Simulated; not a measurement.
# Zr2Mo4, PBE: a self-consistent calculation at fixed positions

Program: an electronic-structure code (development build), plane waves with its own PAW datasets. The cell is disordered. It was generated, and needn't be a real material.

## Input

Lengths are in Å, energies in eV and positions fractional. Keys for the starting density, mixing and convergence are left out.

```yaml
crystal:
  lattice:
    - [5.893292, -0.217704, -0.841831]
    - [-0.09899, 4.715823, -0.023245]
    - [0.212852, -0.5971, 4.010669]
  atoms:
    - { symbol: Zr, position: [0.822303, 0.983486, 0.111119] }
    - { symbol: Zr, position: [0.754312, 0.471112, 0.659615] }
    - { symbol: Mo, position: [0.413739, 0.470654, 0.232135] }
    - { symbol: Mo, position: [0.115118, 0.752273, 0.51919] }
    - { symbol: Mo, position: [0.152312, 0.27501, 0.74701] }
    - { symbol: Mo, position: [0.518368, 0.972848, 0.573853] }
kpoints:
  mp_grid: { grid: [3, 4, 5], shift: [0.5, 0.0, 0.0] }
magnetization:
  spin_polarized: false
scf:
  occupations: { method: fermi_dirac }
  lower_state_search: "off"
hamiltonian:
  pseudopotentials: { kind: paw }
  xc: pbe
basis:
  ecutwfc: 420
```

## Result

- Free energy: -28185.8402 eV per cell, -4697.6400 eV per atom (its zero depends on the PAW datasets)
- Energy extrapolated to zero smearing: -28185.7212 eV per cell
- Valence electrons: 80
- k-points at the start of the run: 31
- Spin: not polarised

Electrons near each atom are the smooth valence density's integral over a sphere (radii in Å: Zr 1.40, Mo 1.40). The spheres may overlap, only waves up to 11 Å⁻¹ are summed, and the values aren't ionic charges.

| Atom | Electrons |
|---|---|
| Zr 1 | 10.34 |
| Zr 2 | 10.61 |
| Mo 3 | 12.93 |
| Mo 4 | 13.07 |
| Mo 5 | 13.04 |
| Mo 6 | 12.98 |

Long-wave Fourier components of the smooth valence density, as its integral over the cell times exp(-iG·r), in electrons:

| h k l | d, Å | Re | Im |
|---|---|---|---|
| 1 0 0 | 5.922 | -1.68 | -3.70 |
| 0 1 0 | 4.650 | -1.40 | -0.67 |
| 0 0 1 | 3.996 | -16.0 | 7.27 |
| 1 -1 0 | 3.789 | 2.79 | 4.44 |
| 1 1 0 | 3.538 | -0.80 | 7.81 |
| 1 0 -1 | 3.464 | 1.49 | -2.22 |
| 0 1 -1 | 3.300 | -6.55 | -9.56 |
| 1 0 1 | 3.179 | 3.37 | 12.3 |
| 2 0 0 | 2.961 | -0.14 | -4.87 |
| 1 1 -1 | 2.915 | -12.6 | 18.2 |
| 1 -1 1 | 2.851 | 19.4 | 2.31 |
| 0 1 1 | 2.818 | 5.57 | -6.27 |
| 1 -1 -1 | 2.658 | 8.94 | 17.0 |
| 2 -1 0 | 2.581 | 4.03 | -6.67 |

This state isn't known to be the ground state.
